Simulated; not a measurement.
# Mn4TiIn, HSE06: a self-consistent calculation at fixed positions

Program: an electronic-structure code (development build), plane waves with its own PAW datasets. The cell is a known structure type with other elements put in, at an estimated volume. It was generated, and needn't be a real material.

## Input

Lengths are in Å, energies in eV and positions fractional. Keys for the starting density, mixing and convergence are left out.

```yaml
crystal:
  lattice:
    - [0.0, 3.53911748, 3.53911748]
    - [3.53911748, 0.0, 3.53911748]
    - [3.53911748, 3.53911748, 0.0]
  atoms:
    - { symbol: Mn, position: [0.625, 0.625, 0.625], spin: 4.5 }
    - { symbol: Mn, position: [0.125, 0.625, 0.625], spin: 4.5 }
    - { symbol: Mn, position: [0.625, 0.625, 0.125], spin: 4.5 }
    - { symbol: Mn, position: [0.625, 0.125, 0.625], spin: 4.5 }
    - { symbol: Ti, position: [0.0, 0.0, 0.0], spin: 1.0 }
    - { symbol: In, position: [0.25, 0.25, 0.25] }
kpoints:
  mp_grid: { grid: [5, 5, 5], shift: [0, 0, 0] }
magnetization:
  spin_polarized: true
scf:
  occupations: { method: fermi_dirac }
hamiltonian:
  pseudopotentials: { kind: paw }
  xc: hse06
basis:
  ecutwfc: 420
```

## Result

- Free energy: -23691.4307 eV per cell, -3948.5718 eV per atom (its zero depends on the PAW datasets)
- Energy extrapolated to zero smearing: -23691.3771 eV per cell
- Valence electrons: 85
- k-points at the start of the run: 10
- Spin: collinear
- Total spin moment of the cell: about 13.5 μB

Electrons near each atom are the smooth valence density's integral over a sphere (radii in Å: Mn 1.40, Ti 1.40, In 1.40). The spheres may overlap, only waves up to 11 Å⁻¹ are summed, and the values aren't ionic charges. The spin moments are the program's own, from other spheres that don't overlap.

| Atom | Electrons | Spin moment, μB |
|---|---|---|
| Mn 1 | 14.67 | 3.77 |
| Mn 2 | 14.67 | 3.77 |
| Mn 3 | 14.67 | 3.77 |
| Mn 4 | 14.67 | 3.77 |
| Ti 5 | 10.82 | -1.55 |
| In 6 | 11.68 | -0.10 |

Long-wave Fourier components of the smooth valence density, as its integral over the cell times exp(-iG·r), in electrons:

| h k l | d, Å | Re | Im |
|---|---|---|---|
| 0 0 1 | 4.087 | -8.16 | 7.72 |
| 0 1 0 | 4.087 | -8.16 | 7.72 |
| 1 0 0 | 4.087 | -8.16 | 7.72 |
| 1 1 1 | 4.087 | -8.16 | -7.72 |
| 0 1 1 | 3.539 | -0.47 | 0.00 |
| 1 0 1 | 3.539 | -0.47 | 0.00 |
| 1 1 0 | 3.539 | -0.47 | 0.00 |
| 0 1 -1 | 2.502 | 12.6 | 0.00 |
| 1 0 -1 | 2.502 | 12.6 | 0.00 |
| 1 1 2 | 2.502 | 12.6 | 0.00 |
| 1 2 1 | 2.502 | 12.6 | 0.00 |
| 1 -1 0 | 2.502 | 12.6 | 0.00 |
| 2 1 1 | 2.502 | 12.6 | 0.00 |
| 0 1 2 | 2.134 | 16.4 | 16.5 |

This state isn't known to be the ground state.
